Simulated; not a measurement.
# Tb4Na4O4, RPBE: a self-consistent calculation at fixed positions

Program: an electronic-structure code (development build), plane waves with its own PAW datasets. The cell is a known structure type with other elements put in, at an estimated volume. It was generated, and needn't be a real material.

## Input

Lengths are in Å, energies in eV and positions fractional. Keys for the starting density, mixing and convergence are left out.

```yaml
crystal:
  lattice:
    - [6.68024, 0.0, 0.0]
    - [0.0, 4.266934, 0.0]
    - [0.0, 0.0, 7.392204]
  atoms:
    - { symbol: Tb, position: [0.975, 0.25, 0.697] }
    - { symbol: Tb, position: [0.525, 0.75, 0.197] }
    - { symbol: Tb, position: [0.475, 0.25, 0.803] }
    - { symbol: Tb, position: [0.025, 0.75, 0.303] }
    - { symbol: Na, position: [0.215, 0.25, 0.107] }
    - { symbol: Na, position: [0.285, 0.75, 0.607] }
    - { symbol: Na, position: [0.715, 0.25, 0.393] }
    - { symbol: Na, position: [0.785, 0.75, 0.893] }
    - { symbol: O, position: [0.327, 0.25, 0.415] }
    - { symbol: O, position: [0.173, 0.75, 0.915] }
    - { symbol: O, position: [0.827, 0.25, 0.085] }
    - { symbol: O, position: [0.673, 0.75, 0.585] }
kpoints:
  mp_grid: { grid: [3, 4, 3], shift: [0.5, 0.5, 0.5] }
magnetization:
  spin_polarized: false
scf:
  occupations: { method: gaussian, width: 0.2654 }
  lower_state_search: "off"
hamiltonian:
  pseudopotentials: { kind: paw }
  xc: rpbe
basis:
  ecutwfc: 420
```

## Result

- Free energy: -48029.5419 eV per cell, -4002.4618 eV per atom (its zero depends on the PAW datasets)
- Energy extrapolated to zero smearing: -48027.7393 eV per cell
- Valence electrons: 136
- k-points at the start of the run: 8
- Spin: not polarised

Electrons near each atom are the smooth valence density's integral over a sphere (radii in Å: Tb 1.40, Na 1.40, O 0.95). The spheres may overlap, only waves up to 11 Å⁻¹ are summed, and the values aren't ionic charges.

| Atom | Electrons |
|---|---|
| Tb 1 | 16.94 |
| Tb 2 | 16.94 |
| Tb 3 | 16.94 |
| Tb 4 | 16.94 |
| Na 5 | 8.51 |
| Na 6 | 8.51 |
| Na 7 | 8.51 |
| Na 8 | 8.51 |
| O 9 | 5.47 |
| O 10 | 5.47 |
| O 11 | 5.47 |
| O 12 | 5.47 |

Long-wave Fourier components of the smooth valence density, as its integral over the cell times exp(-iG·r), in electrons:

| h k l | d, Å | Re | Im |
|---|---|---|---|
| 1 0 1 | 4.956 | -5.83 | 0.00 |
| 1 0 -1 | 4.956 | -5.83 | 0.00 |
| 0 0 2 | 3.696 | -25.9 | 0.00 |
| 0 1 1 | 3.696 | 22.5 | 0.00 |
| 0 1 -1 | 3.696 | -22.5 | 0.00 |
| 2 0 0 | 3.340 | 12.1 | 0.00 |
| 1 0 2 | 3.234 | -6.50 | 0.00 |
| 1 0 -2 | 3.234 | 6.50 | 0.00 |
| 1 1 1 | 3.234 | -8.90 | 0.00 |
| 1 1 -1 | 3.234 | -8.90 | 0.00 |
| 1 -1 1 | 3.234 | 8.90 | 0.00 |
| 1 -1 -1 | 3.234 | 8.90 | 0.00 |
| 2 0 1 | 3.044 | -13.2 | 0.00 |
| 2 0 -1 | 3.044 | 13.2 | 0.00 |

This state isn't known to be the ground state.
